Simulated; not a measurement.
# Se4Cr2K2, a composed functional +U: a self-consistent calculation at fixed positions

Program: an electronic-structure code (development build), plane waves with its own PAW datasets. The cell is strained, with displaced atoms. It was generated, and needn't be a real material.

## Input

Lengths are in Å, energies in eV and positions fractional. Keys for the starting density, mixing and convergence are left out.

```yaml
crystal:
  lattice:
    - [3.069272, 5.461926, -0.116778]
    - [3.292646, -1.949619, -0.016704]
    - [-1.039547, 1.982392, -6.95914]
  atoms:
    - { symbol: Se, position: [0.402326, 0.291237, 0.168964] }
    - { symbol: Se, position: [0.872897, 0.887964, 0.153529] }
    - { symbol: Se, position: [0.101605, 0.119149, 0.797312] }
    - { symbol: Se, position: [0.663602, 0.612331, 0.839807] }
    - { symbol: Cr, position: [0.260219, 0.707664, 0.956928], spin: 3.0 }
    - { symbol: Cr, position: [0.793586, 0.29721, 0.984736], spin: 3.0 }
    - { symbol: K, position: [0.996366, 0.471218, 0.501905] }
    - { symbol: K, position: [0.474906, 0.01055, 0.485407] }
kpoints:
  mp_grid: { grid: [3, 5, 3], shift: [0.5, 0.0, 0.5] }
magnetization:
  spin_polarized: true
scf:
  occupations: { method: fermi_dirac, width: 0.0235 }
  lower_state_search: "off"
hamiltonian:
  pseudopotentials: { kind: paw }
  xc:
    exchange: { pbe: { weight: 1.0, kappa: 0.667, mu: 0.2724 } }
    correlation: { pbe: 1.0 }
  hubbard:
    projectors: all-electron-ortho-atomic
    sites: [{ species: Cr, l: d, u_eff: 4.55 }]
basis:
  ecutwfc: 420
```

## Result

- Free energy: -31846.3711 eV per cell, -3980.7964 eV per atom (its zero depends on the PAW datasets)
- Energy extrapolated to zero smearing: -31846.3699 eV per cell
- Valence electrons: 110
- k-points at the start of the run: 23
- Spin: collinear
- Total spin moment of the cell: about 6.0 μB

Electrons near each atom are the smooth valence density's integral over a sphere (radii in Å: Se 1.40, Cr 1.40, K 1.40). The spheres may overlap, only waves up to 11 Å⁻¹ are summed, and the values aren't ionic charges. The spin moments are the program's own, from other spheres that don't overlap.

| Atom | Electrons | Spin moment, μB |
|---|---|---|
| Se 1 | 15.14 | -0.24 |
| Se 2 | 15.34 | -0.16 |
| Se 3 | 15.47 | -0.13 |
| Se 4 | 15.52 | -0.13 |
| Cr 5 | 13.23 | 3.41 |
| Cr 6 | 14.25 | 2.58 |
| K 7 | 7.96 | -0.01 |
| K 8 | 7.94 | -0.01 |

Long-wave Fourier components of the smooth valence density, as its integral over the cell times exp(-iG·r), in electrons:

| h k l | d, Å | Re | Im |
|---|---|---|---|
| 0 0 1 | 6.944 | 37.4 | 5.55 |
| 1 0 0 | 6.157 | 5.09 | 4.35 |
| 1 0 1 | 5.098 | 2.73 | 14.0 |
| 1 0 -1 | 4.234 | 0.72 | -0.70 |
| 0 1 0 | 3.697 | 0.10 | -5.80 |
| 0 1 -1 | 3.679 | -0.08 | 7.66 |
| 0 0 2 | 3.472 | 4.35 | 4.21 |
| 1 0 2 | 3.296 | -0.30 | 1.58 |
| 1 -1 1 | 3.263 | 7.17 | -1.33 |
| 1 1 0 | 3.207 | 4.31 | -5.32 |
| 1 -1 0 | 3.134 | 12.6 | -5.96 |
| 2 0 0 | 3.078 | -6.08 | 9.13 |
| 1 1 -1 | 3.062 | -12.6 | -6.31 |
| 2 0 1 | 3.029 | 8.67 | -0.67 |

This state isn't known to be the ground state.
